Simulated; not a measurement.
# Bi4O4Cl4Ir, PBE: a self-consistent calculation at fixed positions

Program: an electronic-structure code (development build), plane waves with its own PAW datasets. The cell is a crystal's, with a point defect. It was generated, and needn't be a real material.

## Input

Lengths are in Å, energies in eV and positions fractional. Keys for the starting density, mixing and convergence are left out.

```yaml
crystal:
  lattice:
    - [7.881222, -0.016103, -0.000836]
    - [-0.008051, 3.967055, -0.002931]
    - [-0.000792, -0.005553, 7.445003]
  atoms:
    - { symbol: Bi, position: [0.002966, 0.503333, 0.174357] }
    - { symbol: Bi, position: [0.503749, 0.46208, 0.171573] }
    - { symbol: Bi, position: [0.254679, 0.012048, 0.831003] }
    - { symbol: Bi, position: [0.747977, 0.034791, 0.82868] }
    - { symbol: O, position: [0.999085, 0.005079, 0.007116] }
    - { symbol: O, position: [0.502928, 0.011644, 0.001549] }
    - { symbol: O, position: [0.255475, 0.503763, 0.004704] }
    - { symbol: O, position: [0.765338, 0.490959, 0.998987] }
    - { symbol: Cl, position: [0.99825, 0.496329, 0.64741] }
    - { symbol: Cl, position: [0.492046, 0.526745, 0.637989] }
    - { symbol: Cl, position: [0.25028, 0.999311, 0.3452] }
    - { symbol: Cl, position: [0.757657, 0.971699, 0.349727] }
    - { symbol: Ir, position: [0.514077, 0.9723, 0.537347] }
kpoints:
  mp_grid: { grid: [3, 5, 3], shift: [0.0, 0.5, 0.0] }
magnetization:
  spin_polarized: false
scf:
  occupations: { method: fermi_dirac }
  lower_state_search: "off"
hamiltonian:
  pseudopotentials: { kind: paw }
  xc: pbe
basis:
  ecutwfc: 420
```

## Result

- Free energy: -68107.8566 eV per cell, -5239.0659 eV per atom (its zero depends on the PAW datasets)
- Energy extrapolated to zero smearing: -68107.7837 eV per cell
- Valence electrons: 129
- k-points at the start of the run: 23
- Spin: not polarised

Electrons near each atom are the smooth valence density's integral over a sphere (radii in Å: Bi 1.40, O 0.95, Cl 1.28, Ir 1.40). The spheres may overlap, only waves up to 11 Å⁻¹ are summed, and the values aren't ionic charges.

| Atom | Electrons |
|---|---|
| Bi 1 | 12.60 |
| Bi 2 | 12.62 |
| Bi 3 | 12.62 |
| Bi 4 | 12.68 |
| O 5 | 5.62 |
| O 6 | 5.66 |
| O 7 | 5.62 |
| O 8 | 5.64 |
| Cl 9 | 6.19 |
| Cl 10 | 7.04 |
| Cl 11 | 6.26 |
| Cl 12 | 6.30 |
| Ir 13 | 16.68 |

Long-wave Fourier components of the smooth valence density, as its integral over the cell times exp(-iG·r), in electrons:

| h k l | d, Å | Re | Im |
|---|---|---|---|
| 1 0 0 | 7.881 | -15.3 | 1.32 |
| 0 0 1 | 7.445 | 17.8 | 2.51 |
| 1 0 -1 | 5.413 | 14.3 | 2.76 |
| 1 0 1 | 5.412 | 13.3 | -5.14 |
| 0 1 0 | 3.967 | 12.4 | -2.02 |
| 2 0 0 | 3.941 | 12.2 | -0.45 |
| 0 0 2 | 3.723 | 4.53 | -6.15 |
| 1 -1 0 | 3.549 | -13.1 | 1.27 |
| 1 1 0 | 3.538 | -11.4 | 0.77 |
| 0 1 -1 | 3.503 | -10.5 | -26.2 |
| 0 1 1 | 3.499 | -9.85 | 14.9 |
| 2 0 -1 | 3.483 | -11.0 | 18.1 |
| 2 0 1 | 3.482 | -12.0 | -13.4 |
| 1 0 -2 | 3.366 | -10.1 | -3.86 |

This state isn't known to be the ground state.
